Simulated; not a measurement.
# Sc4S4, a composed functional: a self-consistent calculation at fixed positions

Program: an electronic-structure code (development build), plane waves with its own PAW datasets. The cell is strained, with displaced atoms. It was generated, and needn't be a real material.

## Input

Lengths are in Å, energies in eV and positions fractional. Keys for the starting density, mixing and convergence are left out.

```yaml
crystal:
  lattice:
    - [-5.088122, -0.000208, -0.007697]
    - [0.007697, -0.004435, 5.114876]
    - [2.548117, 5.105231, 2.556851]
  atoms:
    - { symbol: Sc, position: [0.747409, 0.257837, 0.496584] }
    - { symbol: Sc, position: [0.258595, 0.740802, 0.50436] }
    - { symbol: Sc, position: [0.991623, 0.502533, 0.994163] }
    - { symbol: Sc, position: [0.505883, 0.995939, 0.999733] }
    - { symbol: S, position: [0.997611, 0.992276, 0.996867] }
    - { symbol: S, position: [0.504651, 0.502952, 0.989847] }
    - { symbol: S, position: [0.744187, 0.755293, 0.500656] }
    - { symbol: S, position: [0.253225, 0.244105, 0.498397] }
kpoints:
  mp_grid: { grid: [3, 3, 2], shift: [0, 0, 0] }
magnetization:
  spin_polarized: false
scf:
  occupations: { method: fermi_dirac, width: 0.0181 }
hamiltonian:
  pseudopotentials: { kind: paw }
  xc:
    exchange: pbe
    correlation: pbe
    exx: [{ coeff: 0.376, omega: 0.671 }, { coeff: 0.132 }]
basis:
  ecutwfc: 420
```

## Result

The hybrid ran on the mesh above. Its free energy and density were then corrected to a 4×4×4 mesh, by adding the change that a PBE run showed between the two meshes.

- Free energy: -12172.1509 eV per cell, -1521.5189 eV per atom (its zero depends on the PAW datasets)
- Valence electrons: 68
- k-points at the start of the run: 10
- Spin: not polarised

Electrons near each atom are the smooth valence density's integral over a sphere (radii in Å: Sc 1.40, S 1.32). The spheres may overlap, only waves up to 11 Å⁻¹ are summed, and the values aren't ionic charges.

| Atom | Electrons |
|---|---|
| Sc 1 | 9.72 |
| Sc 2 | 9.76 |
| Sc 3 | 9.75 |
| Sc 4 | 9.73 |
| S 5 | 5.65 |
| S 6 | 5.67 |
| S 7 | 5.66 |
| S 8 | 5.65 |

Long-wave Fourier components of the smooth valence density, as its integral over the cell times exp(-iG·r), in electrons:

| h k l | d, Å | Re | Im |
|---|---|---|---|
| 0 0 1 | 5.107 | -0.01 | 0.75 |
| 0 1 0 | 4.577 | -0.60 | 0.64 |
| 0 1 1 | 4.570 | 0.12 | 0.15 |
| 1 0 -1 | 4.554 | 0.51 | 0.84 |
| 1 0 0 | 4.554 | -0.84 | 0.96 |
| 1 -1 -1 | 3.613 | -0.01 | -0.53 |
| 1 1 0 | 3.602 | -0.01 | -0.42 |
| 1 -1 0 | 2.951 | -14.4 | 0.17 |
| 1 -1 -2 | 2.948 | -14.5 | 0.09 |
| 1 1 -1 | 2.945 | -14.5 | 0.09 |
| 1 1 1 | 2.942 | -14.5 | 0.16 |
| 0 1 -1 | 2.837 | 0.83 | 0.75 |
| 0 1 2 | 2.832 | 0.20 | -0.22 |
| 1 0 -2 | 2.830 | -0.01 | 0.45 |

This state isn't known to be the ground state.
